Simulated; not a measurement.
# Dy2B4C4, PBE +U: a self-consistent calculation at fixed positions

Program: an electronic-structure code (development build), plane waves with its own PAW datasets. The cell matches entry 1526165 of the Crystallography Open Database, at 0.996 times its volume per atom.

## Input

Lengths are in Å, energies in eV and positions fractional. Keys for the starting density, mixing and convergence are left out.

```yaml
crystal:
  lattice:
    - [5.33677565, 0.0, 0.0]
    - [0.0, 5.33677565, 0.0]
    - [0.0, 0.0, 3.55259059]
  atoms:
    - { symbol: Dy, position: [0.0, 0.0, 0.0], spin: 5.0 }
    - { symbol: Dy, position: [0.5, 0.5, 0.0], spin: 5.0 }
    - { symbol: B, position: [0.3633, 0.8633, 0.5] }
    - { symbol: B, position: [0.1367, 0.3633, 0.5] }
    - { symbol: B, position: [0.6367, 0.1367, 0.5] }
    - { symbol: B, position: [0.8633, 0.6367, 0.5] }
    - { symbol: C, position: [0.1636, 0.6636, 0.5] }
    - { symbol: C, position: [0.3364, 0.1636, 0.5] }
    - { symbol: C, position: [0.8364, 0.3364, 0.5] }
    - { symbol: C, position: [0.6636, 0.8364, 0.5] }
kpoints:
  mp_grid: { grid: [4, 4, 5], shift: [0.0, 0.0, 0.5] }
magnetization:
  spin_polarized: true
scf:
  occupations: { method: fermi_dirac }
hamiltonian:
  pseudopotentials: { kind: paw }
  xc: pbe
  hubbard:
    projectors: all-electron-ortho-atomic
    sites: [{ species: Dy, l: f, u: 5.59, j: 0.66 }]
basis:
  ecutwfc: 420
```

## Result

- Free energy: -22841.9401 eV per cell, -2284.1940 eV per atom (its zero depends on the PAW datasets)
- Energy extrapolated to zero smearing: -22841.8902 eV per cell
- Valence electrons: 68
- k-points at the start of the run: 42 (the crystal's symmetry wasn't imposed)
- Spin: collinear
- Total spin moment of the cell: about 9.8 μB

Electrons near each atom are the smooth valence density's integral over a sphere (radii in Å: Dy 1.40, B 1.15, C 1.06). The spheres may overlap, only waves up to 11 Å⁻¹ are summed, and the values aren't ionic charges. The spin moments are the program's own, from other spheres that don't overlap.

| Atom | Electrons | Spin moment, μB |
|---|---|---|
| Dy 1 | 17.89 | 4.84 |
| Dy 2 | 17.89 | 4.84 |
| B 3 | 3.85 | 0.00 |
| B 4 | 3.85 | 0.00 |
| B 5 | 3.85 | 0.00 |
| B 6 | 3.85 | 0.00 |
| C 7 | 4.34 | 0.00 |
| C 8 | 4.34 | 0.00 |
| C 9 | 4.34 | 0.00 |
| C 10 | 4.34 | 0.00 |

Long-wave Fourier components of the smooth valence density, as its integral over the cell times exp(-iG·r), in electrons:

| h k l | d, Å | Re | Im |
|---|---|---|---|
| 1 1 0 | 3.774 | 22.7 | 0.00 |
| 1 -1 0 | 3.774 | 22.7 | 0.00 |
| 0 0 1 | 3.553 | 9.97 | 0.00 |
| 0 2 0 | 2.668 | 18.0 | 0.00 |
| 2 0 0 | 2.668 | 18.0 | 0.00 |
| 1 1 1 | 2.587 | 26.3 | 0.00 |
| 1 1 -1 | 2.587 | 26.3 | 0.00 |
| 1 -1 1 | 2.587 | 26.3 | 0.00 |
| 1 -1 -1 | 2.587 | 26.3 | 0.00 |
| 1 2 0 | 2.387 | -2.81 | 0.00 |
| 1 -2 0 | 2.387 | 2.81 | 0.00 |
| 2 1 0 | 2.387 | 2.81 | 0.00 |
| 2 -1 0 | 2.387 | -2.81 | 0.00 |
| 0 2 1 | 2.134 | 21.7 | 0.00 |

A later search on this cell and these settings reached a lower state, so the state above isn't the ground state. An open f shell has many self-consistent states, and a run often ends in a higher one.
